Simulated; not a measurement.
# Se16In8Zn4, a composed functional: a self-consistent calculation at fixed positions

Program: an electronic-structure code (development build), plane waves with its own PAW datasets. The cell is a slab in vacuum. It was generated, and needn't be a real material.

## Input

Lengths are in Å, energies in eV and positions fractional. Keys for the starting density, mixing and convergence are left out.

```yaml
crystal:
  lattice:
    - [5.725588, 0.0, 0.0]
    - [3.092691, 6.729191, 0.0]
    - [0.0, 0.0, 37.53066622]
  atoms:
    - { symbol: Se, position: [0.285427, 0.985748, 0.30815797] }
    - { symbol: Se, position: [0.090658, 0.375581, 0.45669142] }
    - { symbol: Se, position: [0.971508, 0.717378, 0.59392185] }
    - { symbol: Se, position: [0.746054, 0.108477, 0.73993121] }
    - { symbol: Se, position: [0.938995, 0.614597, 0.34859386] }
    - { symbol: Se, position: [0.753974, 0.991518, 0.48103607] }
    - { symbol: Se, position: [0.555777, 0.358125, 0.63198128] }
    - { symbol: Se, position: [0.420506, 0.729415, 0.77351854] }
    - { symbol: Se, position: [0.778985, 0.848145, 0.25376098] }
    - { symbol: Se, position: [0.600628, 0.200655, 0.39271158] }
    - { symbol: Se, position: [0.492948, 0.578523, 0.53730807] }
    - { symbol: Se, position: [0.282909, 0.962452, 0.67004313] }
    - { symbol: Se, position: [0.557044, 0.446176, 0.2770867] }
    - { symbol: Se, position: [0.37289, 0.814476, 0.41857261] }
    - { symbol: Se, position: [0.253164, 0.168303, 0.55678026] }
    - { symbol: Se, position: [0.04931, 0.53828, 0.70699857] }
    - { symbol: In, position: [0.248023, 0.522351, 0.22648146] }
    - { symbol: In, position: [0.054114, 0.893521, 0.36438182] }
    - { symbol: In, position: [0.831985, 0.261154, 0.51268661] }
    - { symbol: In, position: [0.740336, 0.621904, 0.65327875] }
    - { symbol: Zn, position: [0.957993, 0.103473, 0.26092245] }
    - { symbol: Zn, position: [0.736806, 0.504774, 0.40011535] }
    - { symbol: Zn, position: [0.617386, 0.872049, 0.54014826] }
    - { symbol: Zn, position: [0.419104, 0.253357, 0.6818508] }
    - { symbol: In, position: [0.386653, 0.27538, 0.3369643] }
    - { symbol: In, position: [0.184475, 0.658064, 0.47442018] }
    - { symbol: In, position: [0.998931, 0.07945, 0.62064858] }
    - { symbol: In, position: [0.777319, 0.46163, 0.75814538] }
kpoints:
  mp_grid: { grid: [4, 3, 1], shift: [0.0, 0.0, 0.0] }
magnetization:
  spin_polarized: false
scf:
  occupations: { method: fermi_dirac, width: 0.0506 }
  lower_state_search: "off"
hamiltonian:
  pseudopotentials: { kind: paw }
  xc: { exchange: { slater: 0.76, rpw86: 0.24 }, correlation: lyp }
efield:
  axis: 3
  dipole_correction: true
basis:
  ecutwfc: 420
```

## Result

- Free energy: -142763.6622 eV per cell, -5098.7022 eV per atom (its zero depends on the PAW datasets)
- Energy extrapolated to zero smearing: -142763.5969 eV per cell
- Valence electrons: 408
- k-points at the start of the run: 7
- Spin: not polarised

Electrons near each atom are the smooth valence density's integral over a sphere (radii in Å: Se 1.40, In 1.40, Zn 1.40). The spheres may overlap, only waves up to 11 Å⁻¹ are summed, and the values aren't ionic charges.

| Atom | Electrons |
|---|---|
| Se 1 | 14.91 |
| Se 2 | 14.93 |
| Se 3 | 14.77 |
| Se 4 | 14.66 |
| Se 5 | 14.99 |
| Se 6 | 14.96 |
| Se 7 | 15.03 |
| Se 8 | 14.92 |
| Se 9 | 14.76 |
| Se 10 | 14.98 |
| Se 11 | 14.91 |
| Se 12 | 14.98 |
| Se 13 | 14.90 |
| Se 14 | 14.94 |
| Se 15 | 14.88 |
| Se 16 | 14.94 |
| In 17 | 11.35 |
| In 18 | 11.46 |
| In 19 | 11.47 |
| In 20 | 11.37 |
| Zn 21 | 11.05 |
| Zn 22 | 11.08 |
| Zn 23 | 11.17 |
| Zn 24 | 11.29 |
| In 25 | 11.47 |
| In 26 | 11.41 |
| In 27 | 11.49 |
| In 28 | 11.56 |

Long-wave Fourier components of the smooth valence density, as the integral over the cell of the density times exp(-iG·r), in electrons:

| h k l | d, Å | Re | Im |
|---|---|---|---|
| 0 0 1 | 37.531 | -223 | 0.19 |
| 0 0 2 | 18.765 | -46.1 | 2.75 |
| 0 0 3 | 12.510 | 58.9 | -1.12 |
| 0 0 4 | 9.383 | 39.7 | -1.40 |
| 0 0 5 | 7.506 | -19.3 | -3.39 |
| 0 1 0 | 6.729 | -10.7 | 3.68 |
| 0 1 1 | 6.624 | 3.48 | -5.49 |
| 0 1 -1 | 6.624 | -5.50 | 12.8 |
| 0 1 2 | 6.334 | -0.88 | -0.24 |
| 0 1 -2 | 6.334 | 16.5 | -2.69 |
| 0 0 6 | 6.255 | -24.5 | -0.73 |
| 0 1 3 | 5.926 | 6.63 | 0.85 |
| 0 1 -3 | 5.926 | 5.13 | -30.5 |
| 0 1 4 | 5.468 | 5.56 | -13.0 |

This state isn't known to be the ground state.
